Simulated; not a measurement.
# NH3, RPBE: a self-consistent calculation at fixed positions

Program: an electronic-structure code (development build), plane waves with its own PAW datasets. The system is an isolated atom, molecule or cluster in a periodic box.

## Input

Lengths are in Å, energies in eV and positions fractional. Keys for the starting density, mixing and convergence are left out.

```yaml
crystal:
  lattice:
    - [12.318778, 0.0, 0.0]
    - [0.0, 11.414138, 0.0]
    - [0.0, 0.0, 12.453515]
  atoms:
    - { symbol: "N", position: [0.4786276, 0.476311914, 0.490468369] }
    - { symbol: H, position: [0.558666434, 0.494314136, 0.489681532] }
    - { symbol: H, position: [0.441333566, 0.523688086, 0.436558683] }
    - { symbol: H, position: [0.450205131, 0.494079847, 0.563441317] }
kpoints:
  mp_grid: { grid: [1, 1, 1], shift: [0.0, 0.0, 0.0] }
magnetization:
  spin_polarized: false
scf:
  occupations: { method: fermi_dirac }
  lower_state_search: "off"
hamiltonian:
  pseudopotentials: { kind: paw }
  xc: rpbe
basis:
  ecutwfc: 420
```

## Result

- Free energy: -434.6001 eV per cell, -108.6500 eV per atom (its zero depends on the PAW datasets)
- Energy extrapolated to zero smearing: -434.6001 eV per cell
- Valence electrons: 8
- k-points at the start of the run: 1
- Spin: not polarised

Electrons near each atom are the smooth valence density's integral over a sphere (radii in Å: N 1.02, H 0.66). The spheres may overlap, only waves up to 11 Å⁻¹ are summed, and the values aren't ionic charges.

| Atom | Electrons |
|---|---|
| N 1 | 5.52 |
| H 2 | 0.98 |
| H 3 | 1.04 |
| H 4 | 1.01 |

Long-wave Fourier components of the smooth valence density, as its integral over the cell times exp(-iG·r), in electrons:

| h k l | d, Å | Re | Im |
|---|---|---|---|
| 0 0 1 | 12.454 | -7.67 | -0.38 |
| 1 0 0 | 12.319 | -7.61 | -0.97 |
| 0 1 0 | 11.414 | -7.64 | -0.78 |
| 1 0 1 | 8.758 | 7.25 | 1.27 |
| 1 0 -1 | 8.758 | 7.34 | 0.55 |
| 0 1 1 | 8.415 | 7.30 | 1.12 |
| 0 1 -1 | 8.415 | 7.34 | 0.40 |
| 1 1 0 | 8.373 | 7.18 | 1.68 |
| 1 -1 0 | 8.373 | 7.34 | 0.17 |
| 1 1 1 | 6.948 | -6.83 | -1.95 |
| 1 1 -1 | 6.948 | -6.94 | -1.25 |
| 1 -1 1 | 6.948 | -7.02 | -0.47 |
| 1 -1 -1 | 6.948 | -7.07 | 0.20 |
| 0 0 2 | 6.227 | 6.76 | 0.70 |

This state isn't known to be the ground state.
